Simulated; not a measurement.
# Pt5AsZn, HSE06: a self-consistent calculation at fixed positions

Program: an electronic-structure code (development build), plane waves with its own PAW datasets. The cell is a known structure type with other elements put in, then strained and with its atoms displaced. It was generated, and needn't be a real material.

## Input

Lengths are in Å, energies in eV and positions fractional. Keys for the starting density, mixing and convergence are left out.

```yaml
crystal:
  lattice:
    - [3.922023, -0.060629, 0.00806]
    - [-0.060629, 3.850992, -0.059326]
    - [0.014541, -0.107035, 7.297216]
  atoms:
    - { symbol: Pt, position: [0.997965, 0.513399, 0.281215] }
    - { symbol: Pt, position: [0.516575, 0.010908, 0.287467] }
    - { symbol: Pt, position: [0.997077, 0.513935, 0.721823] }
    - { symbol: Pt, position: [0.47203, 0.006744, 0.700634] }
    - { symbol: Pt, position: [0.997117, 0.997991, 0.000431] }
    - { symbol: As, position: [0.979703, 0.006834, 0.490334] }
    - { symbol: Zn, position: [0.489926, 0.522382, 0.998542] }
kpoints:
  mp_grid: { grid: [3, 3, 2], shift: [0, 0, 0] }
magnetization:
  spin_polarized: false
scf:
  occupations: { method: gaussian, width: 0.1446 }
hamiltonian:
  pseudopotentials: { kind: paw }
  xc: hse06
basis:
  ecutwfc: 420
```

## Result

The hybrid ran on the mesh above. Its free energy and density were then corrected to a 5×5×3 mesh, by adding the change that a PBE run showed between the two meshes.

- Free energy: -70804.8030 eV per cell, -10114.9719 eV per atom (its zero depends on the PAW datasets)
- Valence electrons: 117
- k-points at the start of the run: 10
- Spin: not polarised

Electrons near each atom are the smooth valence density's integral over a sphere (radii in Å: Pt 1.40, As 1.40, Zn 1.40). The spheres may overlap, only waves up to 11 Å⁻¹ are summed, and the values aren't ionic charges.

| Atom | Electrons |
|---|---|
| Pt 1 | 17.20 |
| Pt 2 | 17.19 |
| Pt 3 | 17.13 |
| Pt 4 | 17.12 |
| Pt 5 | 17.02 |
| As 6 | 14.79 |
| Zn 7 | 11.27 |

Long-wave Fourier components of the smooth valence density, as its integral over the cell times exp(-iG·r), in electrons:

| h k l | d, Å | Re | Im |
|---|---|---|---|
| 0 0 1 | 7.295 | -1.12 | -1.04 |
| 1 0 0 | 3.921 | 15.4 | 0.58 |
| 0 1 0 | 3.848 | 15.1 | 1.82 |
| 0 0 2 | 3.647 | -12.1 | 0.29 |
| 1 0 1 | 3.458 | -2.19 | -1.81 |
| 1 0 -1 | 3.449 | -8.82 | -1.08 |
| 0 1 -1 | 3.447 | -9.15 | 2.90 |
| 0 1 1 | 3.362 | -9.85 | 0.81 |
| 1 -1 0 | 2.790 | -12.7 | -0.56 |
| 1 1 0 | 2.705 | -11.9 | 2.25 |
| 0 1 -2 | 2.688 | 12.5 | 0.90 |
| 1 0 2 | 2.675 | 7.60 | 3.45 |
| 1 0 -2 | 2.666 | 10.7 | -1.41 |
| 1 -1 1 | 2.627 | 19.1 | 0.86 |

This state isn't known to be the ground state.
